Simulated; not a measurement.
# O, LC-ωPBE: a self-consistent calculation at fixed positions

Program: an electronic-structure code (development build), plane waves with its own PAW datasets. The system is an isolated atom, molecule or cluster in a periodic box.

## Input

Lengths are in Å, energies in eV and positions fractional. Keys for the starting density, mixing and convergence are left out.

```yaml
crystal:
  lattice:
    - [10.337556, 0.0, 0.0]
    - [0.0, 10.337556, 0.0]
    - [0.0, 0.0, 10.337556]
  atoms:
    - { symbol: O, position: [0.5, 0.5, 0.5], spin: 3.0 }
kpoints:
  mp_grid: { grid: [1, 1, 1], shift: [0, 0, 0] }
magnetization:
  spin_polarized: true
scf:
  occupations: { method: fermi_dirac, width: 0.0275 }
hamiltonian:
  pseudopotentials: { kind: paw }
  xc: lc_wpbe
basis:
  ecutwfc: 420
total_charge: 1
```

## Result

- Free energy: -550.8449 eV per cell, -550.8449 eV per atom (its zero depends on the PAW datasets)
- Valence electrons: 5
- k-points at the start of the run: 1
- Spin: collinear
- Total spin moment of the cell: about 3.0 μB

Electrons near each atom are the smooth valence density's integral over a sphere (radii in Å: O 0.95). The spheres may overlap, only waves up to 11 Å⁻¹ are summed, and the values aren't ionic charges. The spin moments are the program's own, from other spheres that don't overlap.

| Atom | Electrons | Spin moment, μB |
|---|---|---|
| O 1 | 4.49 | 3.00 |

Long-wave Fourier components of the smooth valence density, as its integral over the cell times exp(-iG·r), in electrons:

| h k l | d, Å | Re | Im |
|---|---|---|---|
| 0 0 1 | 10.338 | -4.87 | 0.00 |
| 0 1 0 | 10.338 | -4.87 | 0.00 |
| 1 0 0 | 10.338 | -4.87 | 0.00 |
| 0 1 1 | 7.310 | 4.75 | 0.00 |
| 0 1 -1 | 7.310 | 4.75 | 0.00 |
| 1 0 1 | 7.310 | 4.75 | 0.00 |
| 1 0 -1 | 7.310 | 4.75 | 0.00 |
| 1 1 0 | 7.310 | 4.75 | 0.00 |
| 1 -1 0 | 7.310 | 4.75 | 0.00 |
| 1 1 1 | 5.968 | -4.64 | 0.00 |
| 1 1 -1 | 5.968 | -4.64 | 0.00 |
| 1 -1 1 | 5.968 | -4.64 | 0.00 |
| 1 -1 -1 | 5.968 | -4.64 | 0.00 |
| 0 0 2 | 5.169 | 4.52 | 0.00 |

This state isn't known to be the ground state.
